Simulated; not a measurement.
# Sn2Ta6, PBE0: a self-consistent calculation at fixed positions

Program: an electronic-structure code (development build), plane waves with its own PAW datasets. The cell is strained, with displaced atoms. It was generated, and needn't be a real material.

## Input

Lengths are in Å, energies in eV and positions fractional. Keys for the starting density, mixing and convergence are left out.

```yaml
crystal:
  lattice:
    - [5.305384, 0.004165, -0.001933]
    - [0.004165, 5.309556, 0.007846]
    - [-0.001933, 0.007846, 5.288948]
  atoms:
    - { symbol: Sn, position: [0.991424, 0.997272, 0.998705] }
    - { symbol: Sn, position: [0.522564, 0.504502, 0.48605] }
    - { symbol: Ta, position: [0.257051, 0.998797, 0.493693] }
    - { symbol: Ta, position: [0.500741, 0.757958, 0.990951] }
    - { symbol: Ta, position: [0.774934, 0.99324, 0.503848] }
    - { symbol: Ta, position: [0.471194, 0.255045, 0.986496] }
    - { symbol: Ta, position: [0.994835, 0.474116, 0.73926] }
    - { symbol: Ta, position: [0.012408, 0.506312, 0.227616] }
kpoints:
  mp_grid: { grid: [2, 2, 2], shift: [0, 0, 0] }
magnetization:
  spin_polarized: false
scf:
  occupations: { method: fermi_dirac }
hamiltonian:
  pseudopotentials: { kind: paw }
  xc: pbe0
basis:
  ecutwfc: 420
```

## Result

The hybrid ran on the mesh above. Its free energy and density were then corrected to a 4×4×4 mesh, by adding the change that a PBE run showed between the two meshes.

- Free energy: -71638.0854 eV per cell, -8954.7607 eV per atom (its zero depends on the PAW datasets)
- Valence electrons: 106
- k-points at the start of the run: 8
- Spin: not polarised

Electrons near each atom are the smooth valence density's integral over a sphere (radii in Å: Sn 1.40, Ta 1.40). The spheres may overlap, only waves up to 11 Å⁻¹ are summed, and the values aren't ionic charges.

| Atom | Electrons |
|---|---|
| Sn 1 | 12.63 |
| Sn 2 | 12.59 |
| Ta 3 | 11.24 |
| Ta 4 | 11.24 |
| Ta 5 | 11.29 |
| Ta 6 | 11.26 |
| Ta 7 | 11.28 |
| Ta 8 | 11.27 |

Long-wave Fourier components of the smooth valence density, as its integral over the cell times exp(-iG·r), in electrons:

| h k l | d, Å | Re | Im |
|---|---|---|---|
| 0 1 0 | 5.309 | 0.35 | -0.24 |
| 1 0 0 | 5.305 | 1.42 | -0.16 |
| 0 0 1 | 5.289 | 0.78 | 0.47 |
| 1 1 0 | 3.756 | 1.82 | -1.72 |
| 0 1 1 | 3.753 | 4.27 | 0.47 |
| 1 -1 0 | 3.750 | 5.43 | 0.70 |
| 1 0 -1 | 3.747 | 3.72 | -2.23 |
| 1 0 1 | 3.744 | 1.34 | -2.44 |
| 0 1 -1 | 3.742 | 0.42 | -1.23 |
| 1 1 1 | 3.065 | -0.94 | 1.45 |
| 1 -1 -1 | 3.063 | 0.64 | 2.00 |
| 1 1 -1 | 3.060 | -3.65 | 2.89 |
| 1 -1 1 | 3.055 | -1.29 | 1.00 |
| 0 2 0 | 2.655 | 25.6 | 2.66 |

This state isn't known to be the ground state.
